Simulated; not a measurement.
# PLiS4Ag, a composed functional: a self-consistent calculation at fixed positions

Program: an electronic-structure code (development build), plane waves with its own PAW datasets. The cell is a known structure type with other elements put in, then strained and with its atoms displaced. It was generated, and needn't be a real material.

## Input

Lengths are in Å, energies in eV and positions fractional. Keys for the starting density, mixing and convergence are left out.

```yaml
crystal:
  lattice:
    - [0.010551, 5.813159, -0.041035]
    - [5.841776, 0.010551, 0.011973]
    - [2.916864, 2.943729, -4.552065]
  atoms:
    - { symbol: P, position: [0.746251, 0.253765, 0.495199] }
    - { symbol: Li, position: [0.506102, 0.504756, 0.979483] }
    - { symbol: S, position: [0.415316, 0.919986, 0.715606] }
    - { symbol: S, position: [0.078942, 0.156151, 0.284129] }
    - { symbol: S, position: [0.861385, 0.367065, 0.715319] }
    - { symbol: S, position: [0.647675, 0.573763, 0.276848] }
    - { symbol: Ag, position: [0.000377, 0.001636, 0.008386] }
kpoints:
  mp_grid: { grid: [2, 2, 3], shift: [0, 0, 0] }
magnetization:
  spin_polarized: false
scf:
  occupations: { method: cold, width: 0.1003 }
hamiltonian:
  pseudopotentials: { kind: paw }
  xc:
    exchange: pbe
    correlation: pbe
    exx: { coeff: 0.157, omega: 0.269 }
basis:
  ecutwfc: 420
```

## Result

The hybrid ran on the mesh above. Its free energy and density were then corrected to a 4×4×4 mesh, by adding the change that a PBE run showed between the two meshes.

- Free energy: -12165.1269 eV per cell, -1737.8753 eV per atom (its zero depends on the PAW datasets)
- Valence electrons: 51
- k-points at the start of the run: 8
- Spin: not polarised

Electrons near each atom are the smooth valence density's integral over a sphere (radii in Å: P 1.39, Li 1.40, S 1.32, Ag 1.40). The spheres may overlap, only waves up to 11 Å⁻¹ are summed, and the values aren't ionic charges.

| Atom | Electrons |
|---|---|
| P 1 | 5.60 |
| Li 2 | 2.88 |
| S 3 | 5.42 |
| S 4 | 5.50 |
| S 5 | 5.39 |
| S 6 | 5.50 |
| Ag 7 | 18.14 |

Long-wave Fourier components of the smooth valence density, as its integral over the cell times exp(-iG·r), in electrons:

| h k l | d, Å | Re | Im |
|---|---|---|---|
| 1 0 1 | 4.926 | 14.0 | -6.84 |
| 0 1 0 | 4.921 | 13.0 | -6.18 |
| 0 1 1 | 4.903 | 13.1 | 5.04 |
| 1 0 0 | 4.864 | 13.9 | 5.80 |
| 0 0 1 | 4.537 | 11.3 | -0.67 |
| 1 1 1 | 4.128 | 14.1 | -0.39 |
| 1 -1 0 | 4.113 | 13.7 | -0.21 |
| 1 -1 1 | 3.067 | 16.8 | -10.2 |
| 1 1 2 | 3.064 | 16.4 | 9.12 |
| 1 1 0 | 3.043 | 16.0 | -10.5 |
| 1 -1 -1 | 3.028 | 16.2 | 10.2 |
| 0 2 1 | 2.921 | 6.79 | -0.44 |
| 2 0 1 | 2.906 | 6.52 | -0.54 |
| 1 0 2 | 2.699 | 9.71 | -1.18 |

This state isn't known to be the ground state.
